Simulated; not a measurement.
# PLiS4Zn, RPBE: a self-consistent calculation at fixed positions

Program: an electronic-structure code (development build), plane waves with its own PAW datasets. The cell is strained, with displaced atoms. It was generated, and needn't be a real material.

## Input

Lengths are in Å, energies in eV and positions fractional. Keys for the starting density, mixing and convergence are left out.

```yaml
crystal:
  lattice:
    - [-0.14973, 5.772706, 0.071442]
    - [5.616325, -0.14973, 0.198489]
    - [2.579121, 2.755995, -4.227709]
  atoms:
    - { symbol: P, position: [0.810867, 0.303482, 0.444172] }
    - { symbol: Li, position: [0.477814, 0.460349, 0.022914] }
    - { symbol: S, position: [0.424474, 0.930569, 0.685748] }
    - { symbol: S, position: [0.062978, 0.140756, 0.293099] }
    - { symbol: S, position: [0.864967, 0.353828, 0.741951] }
    - { symbol: S, position: [0.674455, 0.577734, 0.266646] }
    - { symbol: Zn, position: [0.983458, 0.924276, 0.031478] }
kpoints:
  mp_grid: { grid: [4, 4, 4], shift: [0.0, 0.0, 0.0] }
magnetization:
  spin_polarized: false
scf:
  occupations: { method: fermi_dirac, width: 0.0402 }
  lower_state_search: "off"
hamiltonian:
  pseudopotentials: { kind: paw }
  xc: rpbe
basis:
  ecutwfc: 420
```

## Result

- Free energy: -7913.0737 eV per cell, -1130.4391 eV per atom (its zero depends on the PAW datasets)
- Energy extrapolated to zero smearing: -7913.0737 eV per cell
- Valence electrons: 44
- k-points at the start of the run: 36
- Spin: not polarised

Electrons near each atom are the smooth valence density's integral over a sphere (radii in Å: P 1.39, Li 1.40, S 1.32, Zn 1.40). The spheres may overlap, only waves up to 11 Å⁻¹ are summed, and the values aren't ionic charges.

| Atom | Electrons |
|---|---|
| P 1 | 6.11 |
| Li 2 | 2.94 |
| S 3 | 5.30 |
| S 4 | 5.81 |
| S 5 | 5.56 |
| S 6 | 5.90 |
| Zn 7 | 11.60 |

Long-wave Fourier components of the smooth valence density, as the integral over the cell of the density times exp(-iG·r), in electrons:

| h k l | d, Å | Re | Im |
|---|---|---|---|
| 0 1 0 | 4.871 | 6.01 | -1.94 |
| 1 0 0 | 4.870 | 10.0 | 7.20 |
| 1 0 1 | 4.746 | 8.95 | -6.03 |
| 0 1 1 | 4.563 | 6.08 | 7.78 |
| 0 0 1 | 4.353 | 5.68 | -3.24 |
| 1 -1 0 | 4.130 | 7.18 | -3.89 |
| 1 1 1 | 3.913 | 8.31 | 5.35 |
| 1 -1 1 | 3.046 | 10.5 | -14.4 |
| 1 1 0 | 3.015 | 9.54 | -5.81 |
| 1 -1 -1 | 2.948 | 12.2 | 6.99 |
| 2 0 1 | 2.882 | 2.63 | 0.21 |
| 1 1 2 | 2.815 | 11.3 | 10.8 |
| 0 2 1 | 2.800 | 0.34 | 5.69 |
| 0 1 -1 | 2.655 | 4.24 | 4.17 |

This state isn't known to be the ground state.
